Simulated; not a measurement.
# Re4Co4Si4, r2SCAN: a self-consistent calculation at fixed positions

Program: an electronic-structure code (development build), plane waves with its own PAW datasets. The cell is a known structure type with other elements put in, at an estimated volume. It was generated, and needn't be a real material.

## Input

Lengths are in Å, energies in eV and positions fractional. Keys for the starting density, mixing and convergence are left out.

```yaml
crystal:
  lattice:
    - [6.118209, 0.0, 0.0]
    - [0.0, 3.489156, 0.0]
    - [0.0, 0.0, 7.099635]
  atoms:
    - { symbol: Re, position: [0.021, 0.25, 0.18] }
    - { symbol: Re, position: [0.479, 0.75, 0.68] }
    - { symbol: Re, position: [0.521, 0.25, 0.32] }
    - { symbol: Re, position: [0.979, 0.75, 0.82] }
    - { symbol: Co, position: [0.142, 0.25, 0.561] }
    - { symbol: Co, position: [0.358, 0.75, 0.061] }
    - { symbol: Co, position: [0.642, 0.25, 0.939] }
    - { symbol: Co, position: [0.858, 0.75, 0.439] }
    - { symbol: Si, position: [0.765, 0.25, 0.623] }
    - { symbol: Si, position: [0.735, 0.75, 0.123] }
    - { symbol: Si, position: [0.265, 0.25, 0.877] }
    - { symbol: Si, position: [0.235, 0.75, 0.377] }
kpoints:
  mp_grid: { grid: [3, 5, 3], shift: [0.5, 0.5, 0.0] }
magnetization:
  spin_polarized: false
scf:
  occupations: { method: fermi_dirac }
  lower_state_search: "off"
hamiltonian:
  pseudopotentials: { kind: paw }
  xc: r2scan
basis:
  ecutwfc: 500
```

## Result

- Free energy: -66607.5482 eV per cell, -5550.6290 eV per atom (its zero depends on the PAW datasets)
- Energy extrapolated to zero smearing: -66607.3599 eV per cell
- Valence electrons: 144
- k-points at the start of the run: 12
- Spin: not polarised

Electrons near each atom are the smooth valence density's integral over a sphere (radii in Å: Re 1.40, Co 1.39, Si 1.40). The spheres may overlap, only waves up to 11 Å⁻¹ are summed, and the values aren't ionic charges.

| Atom | Electrons |
|---|---|
| Re 1 | 13.63 |
| Re 2 | 13.63 |
| Re 3 | 13.63 |
| Re 4 | 13.63 |
| Co 5 | 17.37 |
| Co 6 | 17.37 |
| Co 7 | 17.37 |
| Co 8 | 17.37 |
| Si 9 | 4.26 |
| Si 10 | 4.26 |
| Si 11 | 4.26 |
| Si 12 | 4.26 |

Long-wave Fourier components of the smooth valence density, as its integral over the cell times exp(-iG·r), in electrons:

| h k l | d, Å | Re | Im |
|---|---|---|---|
| 1 0 1 | 4.635 | -15.9 | 0.00 |
| 1 0 -1 | 4.635 | -15.9 | 0.00 |
| 0 0 2 | 3.550 | 15.1 | 0.00 |
| 0 1 1 | 3.131 | -8.36 | 0.00 |
| 0 1 -1 | 3.131 | 8.36 | 0.00 |
| 1 0 2 | 3.070 | -26.5 | 0.00 |
| 1 0 -2 | 3.070 | 26.5 | 0.00 |
| 2 0 0 | 3.059 | 17.1 | 0.00 |
| 2 0 1 | 2.809 | 10.3 | 0.00 |
| 2 0 -1 | 2.809 | -10.3 | 0.00 |
| 1 1 1 | 2.788 | 30.9 | 0.00 |
| 1 1 -1 | 2.788 | 30.9 | 0.00 |
| 1 -1 1 | 2.788 | -30.9 | 0.00 |
| 1 -1 -1 | 2.788 | -30.9 | 0.00 |

This state isn't known to be the ground state.
